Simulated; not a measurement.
# Ta2In4S8, PBE: a self-consistent calculation at fixed positions

Program: an electronic-structure code (development build), plane waves with its own PAW datasets. The cell is a known structure type with other elements put in, then strained and with its atoms displaced. It was generated, and needn't be a real material.

## Input

Lengths are in Å, energies in eV and positions fractional. Keys for the starting density, mixing and convergence are left out.

```yaml
crystal:
  lattice:
    - [-0.109351, 5.403615, 5.267142]
    - [5.378483, -0.028493, 5.186285]
    - [5.395339, 5.339613, -0.045348]
  atoms:
    - { symbol: Ta, position: [0.998759, 0.035781, 0.008099] }
    - { symbol: Ta, position: [0.269986, 0.216724, 0.268744] }
    - { symbol: In, position: [0.627099, 0.610828, 0.624201] }
    - { symbol: In, position: [0.111629, 0.641525, 0.617649] }
    - { symbol: In, position: [0.61673, 0.633858, 0.118067] }
    - { symbol: In, position: [0.587899, 0.114316, 0.650064] }
    - { symbol: S, position: [0.383381, 0.36632, 0.380957] }
    - { symbol: S, position: [0.404949, 0.869347, 0.861214] }
    - { symbol: S, position: [0.402717, 0.368345, 0.846316] }
    - { symbol: S, position: [0.856347, 0.41808, 0.875158] }
    - { symbol: S, position: [0.857585, 0.382319, 0.362786] }
    - { symbol: S, position: [0.869574, 0.869096, 0.869484] }
    - { symbol: S, position: [0.393633, 0.827037, 0.404728] }
    - { symbol: S, position: [0.887735, 0.851784, 0.430333] }
kpoints:
  mp_grid: { grid: [3, 3, 3], shift: [0.5, 0.0, 0.0] }
magnetization:
  spin_polarized: false
scf:
  occupations: { method: fermi_dirac }
  lower_state_search: "off"
hamiltonian:
  pseudopotentials: { kind: paw }
  xc: pbe
basis:
  ecutwfc: 420
```

## Result

- Free energy: -49474.4293 eV per cell, -3533.8878 eV per atom (its zero depends on the PAW datasets)
- Energy extrapolated to zero smearing: -49474.2821 eV per cell
- Valence electrons: 126
- k-points at the start of the run: 14
- Spin: not polarised

Electrons near each atom are the smooth valence density's integral over a sphere (radii in Å: Ta 1.40, In 1.40, S 1.32). The spheres may overlap, only waves up to 11 Å⁻¹ are summed, and the values aren't ionic charges.

| Atom | Electrons |
|---|---|
| Ta 1 | 10.94 |
| Ta 2 | 11.08 |
| In 3 | 11.60 |
| In 4 | 11.73 |
| In 5 | 11.60 |
| In 6 | 11.68 |
| S 7 | 5.50 |
| S 8 | 5.55 |
| S 9 | 5.43 |
| S 10 | 5.55 |
| S 11 | 5.32 |
| S 12 | 5.35 |
| S 13 | 5.54 |
| S 14 | 5.53 |

Long-wave Fourier components of the smooth valence density, as its integral over the cell times exp(-iG·r), in electrons:

| h k l | d, Å | Re | Im |
|---|---|---|---|
| 1 0 0 | 6.283 | -9.93 | 6.13 |
| 0 0 1 | 6.186 | -7.49 | 8.51 |
| 0 1 0 | 6.157 | -4.49 | 6.26 |
| 1 1 1 | 6.116 | -6.96 | -11.4 |
| 0 1 1 | 5.440 | -0.64 | -3.26 |
| 1 0 1 | 5.385 | -1.95 | 2.14 |
| 1 1 0 | 5.248 | -2.66 | -3.27 |
| 1 -1 0 | 3.860 | 16.5 | -5.63 |
| 1 0 -1 | 3.822 | 16.0 | 5.04 |
| 1 1 2 | 3.795 | 16.4 | -4.13 |
| 2 1 1 | 3.771 | 15.1 | -3.37 |
| 0 1 -1 | 3.747 | 16.6 | -2.71 |
| 1 2 1 | 3.733 | 15.7 | -6.71 |
| 1 -1 -1 | 3.306 | 14.6 | 22.3 |

This state isn't known to be the ground state.
